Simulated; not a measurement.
# Li3NdTl2, r2SCAN: a self-consistent calculation at fixed positions

Program: an electronic-structure code (development build), plane waves with its own PAW datasets. The cell is a known structure type with other elements put in, at an estimated volume. It was generated, and needn't be a real material.

## Input

Lengths are in Å, energies in eV and positions fractional. Keys for the starting density, mixing and convergence are left out.

```yaml
crystal:
  lattice:
    - [2.288393, 3.963611, 0.0]
    - [-2.288393, 3.963611, 0.0]
    - [0.0, 0.0, 7.290091]
  atoms:
    - { symbol: Li, position: [0.3333, 0.3334, 0.641] }
    - { symbol: Li, position: [0.6667, 0.6666, 0.359] }
    - { symbol: Li, position: [0.0, 0.0, 0.5] }
    - { symbol: Nd, position: [0.0, 0.0, 0.0] }
    - { symbol: Tl, position: [0.3333, 0.3334, 0.25062] }
    - { symbol: Tl, position: [0.6667, 0.6666, 0.74938] }
kpoints:
  mp_grid: { grid: [5, 5, 3], shift: [0.0, 0.0, 0.5] }
magnetization:
  spin_polarized: false
scf:
  occupations: { method: methfessel_paxton, width: 0.0846 }
hamiltonian:
  pseudopotentials: { kind: paw }
  xc: r2scan
basis:
  ecutwfc: 500
```

## Result

- Free energy: -30876.2689 eV per cell, -5146.0448 eV per atom (its zero depends on the PAW datasets)
- Energy extrapolated to zero smearing: -30876.2664 eV per cell
- Valence electrons: 49
- k-points at the start of the run: 24
- Spin: not polarised

Electrons near each atom are the smooth valence density's integral over a sphere (radii in Å: Li 1.40, Nd 1.40, Tl 1.40). The spheres may overlap, only waves up to 11 Å⁻¹ are summed, and the values aren't ionic charges.

| Atom | Electrons |
|---|---|
| Li 1 | 2.76 |
| Li 2 | 2.76 |
| Li 3 | 2.59 |
| Nd 4 | 11.47 |
| Tl 5 | 11.44 |
| Tl 6 | 11.44 |

Long-wave Fourier components of the smooth valence density, as its integral over the cell times exp(-iG·r), in electrons:

| h k l | d, Å | Re | Im |
|---|---|---|---|
| 0 0 1 | 7.290 | 5.84 | 0.00 |
| 0 1 0 | 3.964 | -0.26 | 0.00 |
| 1 0 0 | 3.964 | -0.24 | 0.00 |
| 1 1 0 | 3.964 | -0.24 | 0.00 |
| 0 0 2 | 3.645 | -7.42 | 0.00 |
| 0 1 1 | 3.482 | -4.20 | 0.00 |
| 0 1 -1 | 3.482 | 18.1 | 0.00 |
| 1 0 1 | 3.482 | -4.21 | 0.00 |
| 1 0 -1 | 3.482 | 18.1 | 0.00 |
| 1 1 1 | 3.482 | 18.1 | 0.00 |
| 1 1 -1 | 3.482 | -4.21 | 0.00 |
| 0 1 2 | 2.683 | 10.8 | 0.00 |
| 0 1 -2 | 2.683 | 16.6 | 0.00 |
| 1 0 2 | 2.683 | 10.8 | 0.00 |

This state isn't known to be the ground state.
